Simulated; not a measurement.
# InKRb2F6, PBE: a self-consistent calculation at fixed positions

Program: an electronic-structure code (development build), plane waves with its own PAW datasets. The cell is strained, with displaced atoms. It was generated, and needn't be a real material.

## Input

Lengths are in Å, energies in eV and positions fractional. Keys for the starting density, mixing and convergence are left out.

```yaml
crystal:
  lattice:
    - [0.071932, 4.723998, 4.573013]
    - [4.413594, 0.157446, 4.487498]
    - [4.592416, 4.817306, -0.021376]
  atoms:
    - { symbol: In, position: [0.020351, 0.980906, 0.016138] }
    - { symbol: K, position: [0.481411, 0.49989, 0.476693] }
    - { symbol: Rb, position: [0.248639, 0.225041, 0.247593] }
    - { symbol: Rb, position: [0.713714, 0.722479, 0.773042] }
    - { symbol: F, position: [0.226625, 0.222097, 0.778606] }
    - { symbol: F, position: [0.752822, 0.756054, 0.232935] }
    - { symbol: F, position: [0.789666, 0.229892, 0.223221] }
    - { symbol: F, position: [0.234203, 0.783462, 0.758093] }
    - { symbol: F, position: [0.23294, 0.753322, 0.223959] }
    - { symbol: F, position: [0.783122, 0.219186, 0.7607] }
kpoints:
  mp_grid: { grid: [4, 4, 4], shift: [0.5, 0.0, 0.0] }
magnetization:
  spin_polarized: false
scf:
  occupations: { method: fermi_dirac, width: 0.0204 }
  lower_state_search: "off"
hamiltonian:
  pseudopotentials: { kind: paw }
  xc: pbe
basis:
  ecutwfc: 420
```

## Result

- Free energy: -18530.3369 eV per cell, -1853.0337 eV per atom (its zero depends on the PAW datasets)
- Energy extrapolated to zero smearing: -18530.3369 eV per cell
- Valence electrons: 82
- k-points at the start of the run: 32
- Spin: not polarised

Electrons near each atom are the smooth valence density's integral over a sphere (radii in Å: In 1.40, K 1.40, Rb 1.40, F 0.96). The spheres may overlap, only waves up to 11 Å⁻¹ are summed, and the values aren't ionic charges.

| Atom | Electrons |
|---|---|
| In 1 | 11.74 |
| K 2 | 7.98 |
| Rb 3 | 7.44 |
| Rb 4 | 7.44 |
| F 5 | 6.72 |
| F 6 | 6.67 |
| F 7 | 6.72 |
| F 8 | 6.71 |
| F 9 | 6.75 |
| F 10 | 6.66 |

Long-wave Fourier components of the smooth valence density, as its integral over the cell times exp(-iG·r), in electrons:

| h k l | d, Å | Re | Im |
|---|---|---|---|
| 0 0 1 | 5.383 | 9.14 | -1.98 |
| 1 1 1 | 5.344 | 7.96 | -2.59 |
| 1 0 0 | 5.238 | 7.10 | -2.42 |
| 0 1 0 | 5.107 | 7.93 | 1.27 |
| 1 0 1 | 4.686 | 17.1 | -0.92 |
| 1 1 0 | 4.540 | 17.8 | -5.43 |
| 0 1 1 | 4.461 | 17.4 | 1.89 |
| 1 1 2 | 3.324 | 11.4 | 1.19 |
| 2 1 1 | 3.285 | 10.7 | -0.55 |
| 0 1 -1 | 3.237 | 11.1 | 0.28 |
| 1 0 -1 | 3.221 | 11.4 | 0.48 |
| 1 -1 0 | 3.146 | 11.4 | 0.12 |
| 1 2 1 | 3.144 | 10.3 | 5.95 |
| 2 1 2 | 2.854 | -2.24 | -5.44 |

This state isn't known to be the ground state.
